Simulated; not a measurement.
# Cu2Sc2O4, PBE: a self-consistent calculation at fixed positions

Program: an electronic-structure code (development build), plane waves with its own PAW datasets. The cell is strained, with displaced atoms. It was generated, and needn't be a real material.

## Input

Lengths are in Å, energies in eV and positions fractional. Keys for the starting density, mixing and convergence are left out.

```yaml
crystal:
  lattice:
    - [1.591599, 2.771791, -0.001878]
    - [-1.604361, 2.779159, -0.002936]
    - [0.003751, -0.009857, 11.298919]
  atoms:
    - { symbol: Cu, position: [0.29427, 0.347478, 0.249577] }
    - { symbol: Cu, position: [0.675371, 0.669223, 0.753552] }
    - { symbol: Sc, position: [0.992655, 0.002292, 0.005537] }
    - { symbol: Sc, position: [0.991835, 0.013744, 0.499949] }
    - { symbol: O, position: [0.349659, 0.330704, 0.09024] }
    - { symbol: O, position: [0.653468, 0.650711, 0.584152] }
    - { symbol: O, position: [0.321903, 0.304497, 0.418143] }
    - { symbol: O, position: [0.658974, 0.666448, 0.916914] }
kpoints:
  mp_grid: { grid: [6, 6, 2], shift: [0.0, 0.0, 0.5] }
magnetization:
  spin_polarized: false
scf:
  occupations: { method: fermi_dirac, width: 0.034 }
  lower_state_search: "off"
hamiltonian:
  pseudopotentials: { kind: paw }
  xc: pbe
basis:
  ecutwfc: 420
```

## Result

- Free energy: -19800.3523 eV per cell, -2475.0440 eV per atom (its zero depends on the PAW datasets)
- Energy extrapolated to zero smearing: -19800.3523 eV per cell
- Valence electrons: 84
- k-points at the start of the run: 36
- Spin: not polarised

Electrons near each atom are the smooth valence density's integral over a sphere (radii in Å: Cu 1.40, Sc 1.40, O 0.95). The spheres may overlap, only waves up to 11 Å⁻¹ are summed, and the values aren't ionic charges.

| Atom | Electrons |
|---|---|
| Cu 1 | 18.93 |
| Cu 2 | 18.80 |
| Sc 3 | 10.15 |
| Sc 4 | 10.28 |
| O 5 | 5.82 |
| O 6 | 5.79 |
| O 7 | 5.80 |
| O 8 | 5.78 |

Long-wave Fourier components of the smooth valence density, as its integral over the cell times exp(-iG·r), in electrons:

| h k l | d, Å | Re | Im |
|---|---|---|---|
| 0 0 1 | 11.299 | 0.30 | -0.51 |
| 0 0 2 | 5.649 | -5.93 | -0.25 |
| 0 0 3 | 3.766 | -1.94 | -0.69 |
| 0 0 4 | 2.825 | 31.2 | -1.37 |
| 1 1 0 | 2.775 | -13.1 | -1.65 |
| 0 1 0 | 2.775 | -11.3 | -0.42 |
| 1 0 0 | 2.764 | -7.57 | -0.60 |
| 1 1 -1 | 2.696 | -29.1 | -0.55 |
| 0 1 -1 | 2.696 | 30.4 | 0.69 |
| 1 1 1 | 2.694 | 29.9 | 2.44 |
| 0 1 1 | 2.694 | -31.1 | 1.72 |
| 1 0 -1 | 2.685 | 32.1 | 3.46 |
| 1 0 1 | 2.685 | -33.1 | -2.04 |
| 1 1 -2 | 2.493 | 21.5 | 1.94 |

This state isn't known to be the ground state.
